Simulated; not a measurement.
# Cl4Be2, a composed functional: a self-consistent calculation at fixed positions

Program: an electronic-structure code (development build), plane waves with its own PAW datasets. The cell is strained, with displaced atoms. It was generated, and needn't be a real material.

## Input

Lengths are in Å, energies in eV and positions fractional. Keys for the starting density, mixing and convergence are left out.

```yaml
crystal:
  lattice:
    - [-0.094131, 0.174469, 5.1535]
    - [5.262257, -0.092683, -0.095176]
    - [2.592202, 4.862024, -2.460666]
  atoms:
    - { symbol: Cl, position: [0.106103, 0.117015, 0.201749] }
    - { symbol: Cl, position: [0.896997, 0.891908, 0.80453] }
    - { symbol: Cl, position: [0.469982, 0.290652, 0.828367] }
    - { symbol: Cl, position: [0.595087, 0.682242, 0.209446] }
    - { symbol: Be, position: [0.253247, 0.967953, 0.004623] }
    - { symbol: Be, position: [0.747142, 0.986945, 0.999693] }
kpoints:
  mp_grid: { grid: [4, 4, 4], shift: [0.0, 0.0, 0.0] }
magnetization:
  spin_polarized: false
scf:
  occupations: { method: tetrahedron }
  lower_state_search: "off"
hamiltonian:
  pseudopotentials: { kind: paw }
  xc: { exchange: r2scan, correlation: pbe }
basis:
  ecutwfc: 500
```

## Result

- Free energy: -4530.6052 eV per cell, -755.1009 eV per atom (its zero depends on the PAW datasets)
- Valence electrons: 32
- k-points at the start of the run: 36
- Spin: not polarised

Electrons near each atom are the smooth valence density's integral over a sphere (radii in Å: Cl 1.28, Be 1.31). The spheres may overlap, only waves up to 11 Å⁻¹ are summed, and the values aren't ionic charges.

| Atom | Electrons |
|---|---|
| Cl 1 | 6.37 |
| Cl 2 | 6.46 |
| Cl 3 | 6.43 |
| Cl 4 | 6.41 |
| Be 5 | 2.78 |
| Be 6 | 3.45 |

Long-wave Fourier components of the smooth valence density, as its integral over the cell times exp(-iG·r), in electrons:

| h k l | d, Å | Re | Im |
|---|---|---|---|
| 0 0 1 | 4.985 | 9.78 | -0.62 |
| 0 1 0 | 4.715 | 6.72 | -0.29 |
| 1 0 0 | 4.698 | -1.24 | 1.92 |
| 0 1 1 | 4.588 | 6.10 | 0.11 |
| 1 0 -1 | 4.453 | 1.45 | 0.76 |
| 1 -1 -1 | 3.742 | -1.65 | 0.86 |
| 1 1 0 | 3.614 | 1.40 | 0.04 |
| 1 -1 0 | 3.100 | 11.9 | -1.22 |
| 1 1 1 | 2.959 | -12.3 | 1.95 |
| 1 -1 -2 | 2.895 | -12.2 | 0.10 |
| 1 1 -1 | 2.894 | 12.8 | -0.06 |
| 1 0 1 | 2.879 | -2.11 | 0.15 |
| 0 1 -1 | 2.852 | 0.02 | -1.21 |
| 0 1 2 | 2.768 | 0.00 | -0.24 |

This state isn't known to be the ground state.
